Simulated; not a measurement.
# Co2O4, PBE +U: a self-consistent calculation at fixed positions

Program: an electronic-structure code (development build), plane waves with its own PAW datasets. The cell is a known structure type with other elements put in, at an estimated volume. It was generated, and needn't be a real material.

## Input

Lengths are in Å, energies in eV and positions fractional. Keys for the starting density, mixing and convergence are left out.

```yaml
crystal:
  lattice:
    - [4.35460068, 0.0, 0.0]
    - [0.0, 4.35460068, 0.0]
    - [0.0, 0.0, 2.86250406]
  atoms:
    - { symbol: Co, position: [0.0, 0.0, 0.0], spin: 3.0 }
    - { symbol: Co, position: [0.5, 0.5, 0.5], spin: 3.0 }
    - { symbol: O, position: [0.304, 0.304, 0.0] }
    - { symbol: O, position: [0.696, 0.696, 0.0] }
    - { symbol: O, position: [0.804, 0.196, 0.5] }
    - { symbol: O, position: [0.196, 0.804, 0.5] }
kpoints:
  mp_grid: { grid: [4, 4, 6], shift: [0.5, 0.5, 0.5] }
magnetization:
  spin_polarized: true
scf:
  occupations: { method: fermi_dirac, width: 0.0398 }
hamiltonian:
  pseudopotentials: { kind: paw }
  xc: pbe
  hubbard:
    sites: [{ species: Co, l: d, u_eff: 3.31 }]
    projectors: all-electron-ortho-atomic
basis:
  ecutwfc: 420
```

## Result

- Free energy: -12512.9766 eV per cell, -2085.4961 eV per atom (its zero depends on the PAW datasets)
- Energy extrapolated to zero smearing: -12512.9731 eV per cell
- Valence electrons: 58
- k-points at the start of the run: 9
- Spin: collinear
- Total spin moment of the cell: about 2.0 μB

Electrons near each atom are the smooth valence density's integral over a sphere (radii in Å: Co 1.39, O 0.95). The spheres may overlap, only waves up to 11 Å⁻¹ are summed, and the values aren't ionic charges. The spin moments are the program's own, from other spheres that don't overlap.

| Atom | Electrons | Spin moment, μB |
|---|---|---|
| Co 1 | 18.12 | 0.44 |
| Co 2 | 18.12 | 0.44 |
| O 3 | 5.64 | 0.24 |
| O 4 | 5.64 | 0.24 |
| O 5 | 5.64 | 0.24 |
| O 6 | 5.64 | 0.24 |

Long-wave Fourier components of the smooth valence density, as the integral over the cell of the density times exp(-iG·r), in electrons:

| h k l | d, Å | Re | Im |
|---|---|---|---|
| 1 1 0 | 3.079 | 27.0 | 0.00 |
| 1 -1 0 | 3.079 | 27.0 | 0.00 |
| 0 1 1 | 2.392 | 16.9 | 0.00 |
| 0 1 -1 | 2.392 | 16.9 | 0.00 |
| 1 0 1 | 2.392 | 16.9 | 0.00 |
| 1 0 -1 | 2.392 | 16.9 | 0.00 |
| 0 2 0 | 2.177 | 10.1 | 0.00 |
| 2 0 0 | 2.177 | 10.1 | 0.00 |
| 1 1 1 | 2.096 | -11.3 | 0.00 |
| 1 1 -1 | 2.096 | -11.3 | 0.00 |
| 1 -1 1 | 2.096 | 11.3 | 0.00 |
| 1 -1 -1 | 2.096 | 11.3 | 0.00 |
| 1 2 0 | 1.947 | 6.84 | 0.00 |
| 1 -2 0 | 1.947 | -6.84 | 0.00 |

This state isn't known to be the ground state.
